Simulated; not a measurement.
# Mg4O4H4F4, a composed functional: a self-consistent calculation at fixed positions

Program: an electronic-structure code (development build), plane waves with its own PAW datasets. The cell is disordered. It was generated, and needn't be a real material.

## Input

Lengths are in Å, energies in eV and positions fractional. Keys for the starting density, mixing and convergence are left out.

```yaml
crystal:
  lattice:
    - [4.92595, 0.454046, -0.056859]
    - [-0.894771, 5.896074, 0.06407]
    - [0.061082, -0.179033, 5.139816]
  atoms:
    - { symbol: Mg, position: [0.390752, 0.401652, 0.10795] }
    - { symbol: Mg, position: [0.884551, 0.278167, 0.840901] }
    - { symbol: Mg, position: [0.885905, 0.848821, 0.551037] }
    - { symbol: Mg, position: [0.377178, 0.145271, 0.580548] }
    - { symbol: O, position: [0.568559, 0.039064, 0.171124] }
    - { symbol: O, position: [0.315001, 0.634094, 0.733851] }
    - { symbol: O, position: [0.687293, 0.749855, 0.137639] }
    - { symbol: O, position: [0.028368, 0.646362, 0.006313] }
    - { symbol: H, position: [0.323611, 0.028284, 0.965759] }
    - { symbol: H, position: [0.743676, 0.501582, 0.555768] }
    - { symbol: H, position: [0.377657, 0.795867, 0.074592] }
    - { symbol: H, position: [0.812226, 0.48992, 0.177092] }
    - { symbol: F, position: [0.660486, 0.609078, 0.827908] }
    - { symbol: F, position: [0.906511, 0.140035, 0.258704] }
    - { symbol: F, position: [0.261116, 0.716063, 0.338986] }
    - { symbol: F, position: [0.172742, 0.967799, 0.215523] }
kpoints:
  mp_grid: { grid: [4, 3, 4], shift: [0.5, 0.0, 0.0] }
magnetization:
  spin_polarized: false
scf:
  occupations: { method: fermi_dirac, width: 0.0131 }
  lower_state_search: "off"
hamiltonian:
  pseudopotentials: { kind: paw }
  xc: { exchange: { b88: 0.3, rpw86: 0.7 }, correlation: pbe }
basis:
  ecutwfc: 420
```

## Result

- Free energy: -13305.2688 eV per cell, -831.5793 eV per atom (its zero depends on the PAW datasets)
- Energy extrapolated to zero smearing: -13305.2674 eV per cell
- Valence electrons: 96
- k-points at the start of the run: 24
- Spin: not polarised

Electrons near each atom are the smooth valence density's integral over a sphere (radii in Å: Mg 1.40, O 0.95, H 0.66, F 0.96). The spheres may overlap, only waves up to 11 Å⁻¹ are summed, and the values aren't ionic charges.

| Atom | Electrons |
|---|---|
| Mg 1 | 8.86 |
| Mg 2 | 8.94 |
| Mg 3 | 8.80 |
| Mg 4 | 8.89 |
| O 5 | 5.47 |
| O 6 | 5.37 |
| O 7 | 5.45 |
| O 8 | 5.40 |
| H 9 | 0.53 |
| H 10 | 0.56 |
| H 11 | 0.45 |
| H 12 | 0.53 |
| F 13 | 6.70 |
| F 14 | 6.69 |
| F 15 | 6.72 |
| F 16 | 6.77 |

Long-wave Fourier components of the smooth valence density, as its integral over the cell times exp(-iG·r), in electrons:

| h k l | d, Å | Re | Im |
|---|---|---|---|
| 0 1 0 | 5.952 | 3.57 | 6.63 |
| 0 0 1 | 5.142 | 8.27 | -8.15 |
| 1 0 0 | 4.939 | 0.21 | -1.53 |
| 0 1 -1 | 3.941 | -16.1 | 10.5 |
| 1 -1 0 | 3.916 | 5.03 | -1.97 |
| 0 1 1 | 3.842 | -11.2 | -15.3 |
| 1 1 0 | 3.695 | 6.20 | 2.78 |
| 1 0 -1 | 3.570 | 5.47 | 4.24 |
| 1 0 1 | 3.554 | -9.36 | 5.75 |
| 1 -1 1 | 3.135 | -0.85 | 5.42 |
| 1 -1 -1 | 3.095 | -3.88 | 5.69 |
| 1 1 -1 | 3.028 | -5.45 | -0.51 |
| 0 2 0 | 2.976 | -8.97 | -12.5 |
| 1 1 1 | 2.974 | 6.27 | -10.7 |

This state isn't known to be the ground state.
